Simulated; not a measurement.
# LaP, r2SCAN: a self-consistent calculation at fixed positions

Program: an electronic-structure code (development build), plane waves with its own PAW datasets. The cell is a known structure type with other elements put in, then strained and with its atoms displaced. It was generated, and needn't be a real material.

## Input

Lengths are in Å, energies in eV and positions fractional. Keys for the starting density, mixing and convergence are left out.

```yaml
crystal:
  lattice:
    - [-8.6e-05, 2.891939, 3.022392]
    - [2.903796, -0.081339, 3.103645]
    - [2.910609, 2.980005, -0.088152]
  atoms:
    - { symbol: La, position: [0.114776, 0.054162, 0.913769] }
    - { symbol: P, position: [0.465761, 0.501535, 0.518845] }
kpoints:
  mp_grid: { grid: [5, 5, 5], shift: [0.5, 0.0, 0.5] }
magnetization:
  spin_polarized: false
scf:
  occupations: { method: cold, width: 0.0139 }
  lower_state_search: "off"
hamiltonian:
  pseudopotentials: { kind: paw }
  xc: r2scan
basis:
  ecutwfc: 500
```

## Result

- Free energy: -7026.6526 eV per cell, -3513.3263 eV per atom (its zero depends on the PAW datasets)
- Energy extrapolated to zero smearing: -7026.6526 eV per cell
- Valence electrons: 16
- k-points at the start of the run: 63
- Spin: not polarised

Electrons near each atom are the smooth valence density's integral over a sphere (radii in Å: La 1.40, P 1.39). The spheres may overlap, only waves up to 11 Å⁻¹ are summed, and the values aren't ionic charges.

| Atom | Electrons |
|---|---|
| La 1 | 8.31 |
| P 2 | 4.74 |

Long-wave Fourier components of the smooth valence density, as its integral over the cell times exp(-iG·r), in electrons:

| h k l | d, Å | Re | Im |
|---|---|---|---|
| 0 0 1 | 3.523 | 1.82 | 2.96 |
| 0 1 0 | 3.513 | 2.24 | -1.68 |
| 1 1 1 | 3.394 | 1.82 | -2.63 |
| 1 0 0 | 3.393 | 1.30 | -3.76 |
| 1 1 0 | 3.103 | 4.03 | -3.17 |
| 1 0 1 | 2.973 | 5.77 | -0.52 |
| 0 1 1 | 2.907 | 5.47 | 0.51 |
| 0 1 -1 | 2.209 | 1.80 | -1.44 |
| 1 0 -1 | 2.124 | 0.93 | -1.51 |
| 1 2 1 | 2.119 | 1.52 | -1.27 |
| 2 1 1 | 2.090 | 0.90 | -1.43 |
| 1 1 2 | 2.081 | 2.03 | 0.01 |
| 1 -1 0 | 2.076 | 1.89 | -0.52 |
| 1 1 -1 | 1.883 | -0.05 | -1.22 |

This state isn't known to be the ground state.
